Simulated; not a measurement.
# F6TlCs3S, r2SCAN: a self-consistent calculation at fixed positions

Program: an electronic-structure code (development build), plane waves with its own PAW datasets. The cell is a crystal's, with a point defect. It was generated, and needn't be a real material.

## Input

Lengths are in Å, energies in eV and positions fractional. Keys for the starting density, mixing and convergence are left out.

```yaml
crystal:
  lattice:
    - [-0.036052, 7.060012, 0.016111]
    - [7.465796, -0.036052, -0.020396]
    - [3.72935, 3.500543, -5.068694]
  atoms:
    - { symbol: F, position: [0.007663, 0.288655, 0.998313] }
    - { symbol: F, position: [0.270818, 0.009458, 0.001373] }
    - { symbol: F, position: [0.969861, 0.698198, 0.0137] }
    - { symbol: F, position: [0.707817, 0.00875, 0.978101] }
    - { symbol: Tl, position: [0.011105, 0.016168, 0.980777] }
    - { symbol: F, position: [0.229837, 0.218596, 0.563205] }
    - { symbol: F, position: [0.784845, 0.766583, 0.440674] }
    - { symbol: Cs, position: [0.514874, 0.521726, 0.975826] }
    - { symbol: Cs, position: [0.771845, 0.251574, 0.469213] }
    - { symbol: Cs, position: [0.22046, 0.748246, 0.514985] }
    - { symbol: S, position: [0.050618, 0.705702, 0.176136] }
kpoints:
  mp_grid: { grid: [3, 3, 4], shift: [0.0, 0.5, 0.5] }
magnetization:
  spin_polarized: false
scf:
  occupations: { method: fermi_dirac }
  lower_state_search: "off"
hamiltonian:
  pseudopotentials: { kind: paw }
  xc: r2scan
total_charge: -1
basis:
  ecutwfc: 500
```

## Result

- Free energy: -34273.0237 eV per cell, -3115.7294 eV per atom (its zero depends on the PAW datasets)
- Energy extrapolated to zero smearing: -34272.9682 eV per cell
- Valence electrons: 89
- k-points at the start of the run: 18
- Spin: not polarised

Electrons near each atom are the smooth valence density's integral over a sphere (radii in Å: F 0.96, Tl 1.40, Cs 1.40, S 1.32). The spheres may overlap, only waves up to 11 Å⁻¹ are summed, and the values aren't ionic charges.

| Atom | Electrons |
|---|---|
| F 1 | 6.74 |
| F 2 | 6.87 |
| F 3 | 6.96 |
| F 4 | 6.72 |
| Tl 5 | 12.05 |
| F 6 | 6.73 |
| F 7 | 6.75 |
| Cs 8 | 6.72 |
| Cs 9 | 6.76 |
| Cs 10 | 6.71 |
| S 11 | 6.80 |

Long-wave Fourier components of the smooth valence density, as its integral over the cell times exp(-iG·r), in electrons:

| h k l | d, Å | Re | Im |
|---|---|---|---|
| 0 1 1 | 6.026 | 19.6 | 3.55 |
| 0 1 0 | 5.995 | 14.4 | 3.60 |
| 1 0 0 | 5.805 | 23.7 | -0.91 |
| 1 0 1 | 5.780 | 17.1 | -5.03 |
| 1 -1 0 | 5.155 | 9.96 | -4.81 |
| 1 1 1 | 5.104 | 13.6 | -0.78 |
| 0 0 1 | 5.066 | 20.0 | -2.07 |
| 0 2 1 | 3.733 | 32.0 | 1.03 |
| 1 -1 -1 | 3.626 | 7.62 | -3.44 |
| 1 -1 1 | 3.601 | -0.11 | 3.92 |
| 1 1 2 | 3.597 | 4.20 | -0.97 |
| 1 1 0 | 3.595 | 1.47 | 0.69 |
| 2 0 1 | 3.530 | 32.1 | -4.94 |
| 1 -2 -1 | 3.156 | -5.78 | -1.45 |

This state isn't known to be the ground state.
